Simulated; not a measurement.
# Mn2As2Li2SnPd3, PBE: a self-consistent calculation at fixed positions

Program: an electronic-structure code (development build), plane waves with its own PAW datasets. The cell is a stack of two films. It was generated, and needn't be a real material.

## Input

Lengths are in Å, energies in eV and positions fractional. Keys for the starting density, mixing and convergence are left out.

```yaml
crystal:
  lattice:
    - [4.277465, 0.001627, 0.004418]
    - [-0.001627, -4.252007, -0.008617]
    - [0.011485, 0.0224, 11.086331]
  atoms:
    - { symbol: Mn, position: [0.909704, 0.840857, 0.381636] }
    - { symbol: Mn, position: [0.41272, 0.34942, 0.379696] }
    - { symbol: As, position: [0.417651, 0.849497, 0.230776] }
    - { symbol: As, position: [0.918218, 0.349214, 0.524613] }
    - { symbol: Li, position: [0.916558, 0.844276, 0.077932] }
    - { symbol: Li, position: [0.413839, 0.349542, 0.077318] }
    - { symbol: Sn, position: [0.064748, 0.670982, 0.90727] }
    - { symbol: Pd, position: [0.073415, 0.17373, 0.726171] }
    - { symbol: Pd, position: [0.561022, 0.170583, 0.903593] }
    - { symbol: Pd, position: [0.574642, 0.669604, 0.729352] }
kpoints:
  mp_grid: { grid: [4, 4, 2], shift: [0.5, 0.5, 0.0] }
magnetization:
  spin_polarized: false
scf:
  occupations: { method: fermi_dirac }
  lower_state_search: "off"
hamiltonian:
  pseudopotentials: { kind: paw }
  xc: pbe
basis:
  ecutwfc: 420
```

## Result

- Free energy: -44859.5748 eV per cell, -4485.9575 eV per atom (its zero depends on the PAW datasets)
- Energy extrapolated to zero smearing: -44859.3539 eV per cell
- Valence electrons: 134
- k-points at the start of the run: 16
- Spin: not polarised

Electrons near each atom are the smooth valence density's integral over a sphere (radii in Å: Mn 1.40, As 1.40, Li 1.40, Sn 1.40, Pd 1.40). The spheres may overlap, only waves up to 11 Å⁻¹ are summed, and the values aren't ionic charges.

| Atom | Electrons |
|---|---|
| Mn 1 | 14.07 |
| Mn 2 | 14.07 |
| As 3 | 13.99 |
| As 4 | 13.98 |
| Li 5 | 3.07 |
| Li 6 | 3.03 |
| Sn 7 | 12.27 |
| Pd 8 | 17.17 |
| Pd 9 | 17.23 |
| Pd 10 | 17.05 |

Long-wave Fourier components of the smooth valence density, as its integral over the cell times exp(-iG·r), in electrons:

| h k l | d, Å | Re | Im |
|---|---|---|---|
| 0 0 1 | 11.086 | -8.25 | 17.1 |
| 0 0 2 | 5.543 | -15.7 | 32.0 |
| 1 0 0 | 4.277 | -3.97 | 1.49 |
| 0 1 0 | 4.252 | 1.07 | -3.24 |
| 1 0 1 | 3.994 | -22.1 | 4.03 |
| 1 0 -1 | 3.988 | -7.03 | -15.0 |
| 0 1 -1 | 3.975 | -4.12 | 14.3 |
| 0 1 1 | 3.965 | 22.6 | 1.18 |
| 0 0 3 | 3.695 | 6.90 | -8.47 |
| 1 0 2 | 3.390 | 16.1 | 5.78 |
| 1 0 -2 | 3.383 | 18.8 | 15.1 |
| 0 1 -2 | 3.380 | -13.1 | -18.8 |
| 0 1 2 | 3.367 | -9.22 | -15.8 |
| 1 -1 0 | 3.017 | 7.66 | -0.56 |

This state isn't known to be the ground state.
